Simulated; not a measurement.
# H8S4, a composed functional: a self-consistent calculation at fixed positions

Program: an electronic-structure code (development build), plane waves with its own PAW datasets. The cell is strained, with displaced atoms. It was generated, and needn't be a real material.

## Input

Lengths are in Å, energies in eV and positions fractional. Keys for the starting density, mixing and convergence are left out.

```yaml
crystal:
  lattice:
    - [-5.940163, -0.014364, 0.006834]
    - [-0.006834, 0.00565, 5.935641]
    - [2.987862, 5.94283, -2.965588]
  atoms:
    - { symbol: H, position: [0.923274, 0.381616, 0.248543] }
    - { symbol: H, position: [0.348573, 0.83521, 0.236864] }
    - { symbol: H, position: [0.639641, 0.673626, 0.761907] }
    - { symbol: H, position: [0.170457, 0.108405, 0.766796] }
    - { symbol: H, position: [0.588314, 0.100584, 0.726181] }
    - { symbol: H, position: [0.110922, 0.657382, 0.764417] }
    - { symbol: H, position: [0.817861, 0.897777, 0.268513] }
    - { symbol: H, position: [0.366473, 0.401235, 0.207817] }
    - { symbol: S, position: [0.98172, 0.957443, 0.989162] }
    - { symbol: S, position: [0.469293, 0.527314, 0.013575] }
    - { symbol: S, position: [0.72871, 0.220602, 0.507976] }
    - { symbol: S, position: [0.138399, 0.745367, 0.44326] }
kpoints:
  mp_grid: { grid: [4, 4, 3], shift: [0.0, 0.5, 0.0] }
magnetization:
  spin_polarized: false
scf:
  occupations: { method: methfessel_paxton, width: 0.0219 }
  lower_state_search: "off"
hamiltonian:
  pseudopotentials: { kind: paw }
  xc: { exchange: { slater: 0.57, b88: 0.43 }, correlation: lyp }
basis:
  ecutwfc: 420
```

## Result

- Free energy: -3612.1085 eV per cell, -301.0090 eV per atom (its zero depends on the PAW datasets)
- Energy extrapolated to zero smearing: -3612.1085 eV per cell
- Valence electrons: 32
- k-points at the start of the run: 24
- Spin: not polarised

Electrons near each atom are the smooth valence density's integral over a sphere (radii in Å: H 0.66, S 1.32). The spheres may overlap, only waves up to 11 Å⁻¹ are summed, and the values aren't ionic charges.

| Atom | Electrons |
|---|---|
| H 1 | 0.39 |
| H 2 | 0.37 |
| H 3 | 0.38 |
| H 4 | 0.36 |
| H 5 | 0.37 |
| H 6 | 0.37 |
| H 7 | 0.38 |
| H 8 | 0.38 |
| S 9 | 4.80 |
| S 10 | 4.80 |
| S 11 | 4.78 |
| S 12 | 4.82 |

Long-wave Fourier components of the smooth valence density, as the integral over the cell of the density times exp(-iG·r), in electrons:

| h k l | d, Å | Re | Im |
|---|---|---|---|
| 0 0 1 | 5.938 | 0.53 | -1.49 |
| 1 0 -1 | 5.323 | -0.58 | -1.49 |
| 0 1 0 | 5.314 | 0.87 | 2.61 |
| 0 1 -1 | 5.305 | -2.73 | 0.81 |
| 1 0 0 | 5.302 | 2.28 | 0.42 |
| 1 1 -1 | 4.204 | 0.34 | -0.76 |
| 1 -1 0 | 4.194 | 0.41 | -1.07 |
| 1 1 -2 | 3.434 | 12.0 | 2.80 |
| 1 -1 -1 | 3.433 | 11.0 | 1.51 |
| 1 1 0 | 3.428 | 10.6 | 4.42 |
| 1 -1 1 | 3.418 | 11.5 | 2.92 |
| 1 0 -2 | 3.302 | -0.30 | -1.58 |
| 0 1 1 | 3.296 | 0.28 | 2.38 |
| 0 1 -2 | 3.291 | 2.74 | -0.80 |

This state isn't known to be the ground state.
